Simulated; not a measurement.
# Se2Ni2Tl, a composed functional: a self-consistent calculation at fixed positions

Program: an electronic-structure code (development build), plane waves with its own PAW datasets. The cell is a crystal's, with a point defect. It was generated, and needn't be a real material.

## Input

Lengths are in Å, energies in eV and positions fractional. Keys for the starting density, mixing and convergence are left out.

```yaml
crystal:
  lattice:
    - [0.048168, 3.817657, -0.041887]
    - [3.831629, 0.048168, -0.030533]
    - [1.992853, 2.00556, -6.688824]
  atoms:
    - { symbol: Se, position: [0.786239, 0.262275, 0.482671] }
    - { symbol: Ni, position: [0.245508, 0.729508, 0.518183] }
    - { symbol: Se, position: [0.368239, 0.356392, 0.294074] }
    - { symbol: Ni, position: [0.680205, 0.684303, 0.716798] }
    - { symbol: Tl, position: [0.074013, 0.871629, 0.941418] }
kpoints:
  mp_grid: { grid: [5, 5, 3], shift: [0.0, 0.0, 0.5] }
magnetization:
  spin_polarized: false
scf:
  occupations: { method: fermi_dirac, width: 0.0824 }
  lower_state_search: "off"
hamiltonian:
  pseudopotentials: { kind: paw }
  xc: { exchange: rpbe, correlation: vwn5 }
basis:
  ecutwfc: 420
```

## Result

- Free energy: -34330.8526 eV per cell, -6866.1705 eV per atom (its zero depends on the PAW datasets)
- Energy extrapolated to zero smearing: -34330.8076 eV per cell
- Valence electrons: 81
- k-points at the start of the run: 38
- Spin: not polarised

Electrons near each atom are the smooth valence density's integral over a sphere (radii in Å: Se 1.40, Ni 1.38, Tl 1.40). The spheres may overlap, only waves up to 11 Å⁻¹ are summed, and the values aren't ionic charges.

| Atom | Electrons |
|---|---|
| Se 1 | 15.45 |
| Ni 2 | 17.86 |
| Se 3 | 15.41 |
| Ni 4 | 17.79 |
| Tl 5 | 11.33 |

Long-wave Fourier components of the smooth valence density, as the integral over the cell of the density times exp(-iG·r), in electrons:

| h k l | d, Å | Re | Im |
|---|---|---|---|
| 0 0 1 | 6.651 | -28.3 | 6.91 |
| 0 1 1 | 3.696 | -16.2 | 6.21 |
| 1 0 1 | 3.689 | -10.1 | 3.39 |
| 0 1 0 | 3.666 | -10.5 | 12.8 |
| 1 0 0 | 3.647 | -3.95 | -2.30 |
| 0 0 2 | 3.325 | 7.93 | 4.61 |
| 1 0 2 | 2.924 | 24.4 | -6.66 |
| 0 1 2 | 2.921 | 23.1 | 4.13 |
| 0 1 -1 | 2.877 | 34.1 | -1.18 |
| 1 0 -1 | 2.862 | 21.5 | -3.36 |
| 1 1 1 | 2.738 | 3.18 | -2.14 |
| 1 -1 0 | 2.670 | 1.92 | -3.34 |
| 1 1 2 | 2.556 | 24.9 | 6.25 |
| 1 1 0 | 2.508 | 16.9 | 1.10 |

This state isn't known to be the ground state. Spin polarisation was switched off, and a magnetic state may lie much lower.
